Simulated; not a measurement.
# SnTe, r2SCAN: a self-consistent calculation at fixed positions

Program: an electronic-structure code (development build), plane waves with its own PAW datasets. The cell is a known structure type with other elements put in, at an estimated volume. It was generated, and needn't be a real material.

## Input

Lengths are in Å, energies in eV and positions fractional. Keys for the starting density, mixing and convergence are left out.

```yaml
crystal:
  lattice:
    - [0.0, 3.128077, 3.128077]
    - [3.128077, 0.0, 3.128077]
    - [3.128077, 3.128077, 0.0]
  atoms:
    - { symbol: Sn, position: [0.0, 0.0, 0.0] }
    - { symbol: Te, position: [0.5, 0.5, 0.5] }
kpoints:
  mp_grid: { grid: [5, 5, 5], shift: [0.0, 0.0, 0.0] }
magnetization:
  spin_polarized: false
scf:
  occupations: { method: fermi_dirac, width: 0.0142 }
  lower_state_search: "off"
hamiltonian:
  pseudopotentials: { kind: paw }
  xc: r2scan
basis:
  ecutwfc: 500
```

## Result

- Free energy: -13033.9543 eV per cell, -6516.9772 eV per atom (its zero depends on the PAW datasets)
- Energy extrapolated to zero smearing: -13033.9543 eV per cell
- Valence electrons: 30
- k-points at the start of the run: 10
- Spin: not polarised

Electrons near each atom are the smooth valence density's integral over a sphere (radii in Å: Sn 1.40, Te 1.40). The spheres may overlap, only waves up to 11 Å⁻¹ are summed, and the values aren't ionic charges.

| Atom | Electrons |
|---|---|
| Sn 1 | 12.06 |
| Te 2 | 14.13 |

Long-wave Fourier components of the smooth valence density, as its integral over the cell times exp(-iG·r), in electrons:

| h k l | d, Å | Re | Im |
|---|---|---|---|
| 0 0 1 | 3.612 | -1.53 | 0.00 |
| 0 1 0 | 3.612 | -1.53 | 0.00 |
| 1 0 0 | 3.612 | -1.53 | 0.00 |
| 1 1 1 | 3.612 | -1.53 | 0.00 |
| 0 1 1 | 3.128 | 18.1 | 0.00 |
| 1 0 1 | 3.128 | 18.1 | 0.00 |
| 1 1 0 | 3.128 | 18.1 | 0.00 |
| 0 1 -1 | 2.212 | 12.7 | 0.00 |
| 1 0 -1 | 2.212 | 12.7 | 0.00 |
| 1 1 2 | 2.212 | 12.7 | 0.00 |
| 1 -1 0 | 2.212 | 12.7 | 0.00 |
| 1 2 1 | 2.212 | 12.7 | 0.00 |
| 2 1 1 | 2.212 | 12.7 | 0.00 |
| 0 1 2 | 1.886 | -0.64 | 0.00 |

This state isn't known to be the ground state.
